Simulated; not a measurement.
# ErS, r2SCAN: a self-consistent calculation at fixed positions

Program: an electronic-structure code (development build), plane waves with its own PAW datasets. The cell matches entry 1527342 of the Crystallography Open Database, at 1.043 times its volume per atom.

## Input

Lengths are in Å, energies in eV and positions fractional. Keys for the starting density, mixing and convergence are left out.

```yaml
crystal:
  lattice:
    - [0.0, 2.759482, 2.759482]
    - [2.759482, 0.0, 2.759482]
    - [2.759482, 2.759482, 0.0]
  atoms:
    - { symbol: Er, position: [0.0, 0.0, 0.0] }
    - { symbol: S, position: [0.5, 0.5, 0.5] }
kpoints:
  mp_grid: { grid: [6, 6, 6], shift: [0.0, 0.0, 0.0] }
magnetization:
  spin_polarized: false
scf:
  occupations: { method: fermi_dirac }
  lower_state_search: standard
hamiltonian:
  pseudopotentials: { kind: paw }
  xc: r2scan
basis:
  ecutwfc: 500
```

## Result

- Free energy: -13007.4650 eV per cell, -6503.7325 eV per atom (its zero depends on the PAW datasets)
- Energy extrapolated to zero smearing: -13007.2857 eV per cell
- Valence electrons: 28
- k-points at the start of the run: 112 (the crystal's symmetry wasn't imposed)
- Spin: not polarised

Electrons near each atom are the smooth valence density's integral over a sphere (radii in Å: Er 1.40, S 1.32). The spheres may overlap, only waves up to 11 Å⁻¹ are summed, and the values aren't ionic charges.

| Atom | Electrons |
|---|---|
| Er 1 | 20.07 |
| S 2 | 5.54 |

Long-wave Fourier components of the smooth valence density, as its integral over the cell times exp(-iG·r), in electrons:

| h k l | d, Å | Re | Im |
|---|---|---|---|
| 0 0 1 | 3.186 | 12.2 | 0.00 |
| 0 1 0 | 3.186 | 12.2 | 0.00 |
| 1 0 0 | 3.186 | 12.2 | 0.00 |
| 1 1 1 | 3.186 | 12.2 | 0.00 |
| 0 1 1 | 2.760 | 16.1 | 0.00 |
| 1 0 1 | 2.760 | 16.1 | 0.00 |
| 1 1 0 | 2.760 | 16.1 | 0.00 |
| 0 1 -1 | 1.951 | 10.7 | 0.00 |
| 1 0 -1 | 1.951 | 10.7 | 0.00 |
| 1 1 2 | 1.951 | 10.7 | 0.00 |
| 1 2 1 | 1.951 | 10.7 | 0.00 |
| 1 -1 0 | 1.951 | 10.7 | 0.00 |
| 2 1 1 | 1.951 | 10.7 | 0.00 |
| 0 1 2 | 1.664 | 7.90 | 0.00 |

This state isn't known to be the ground state.
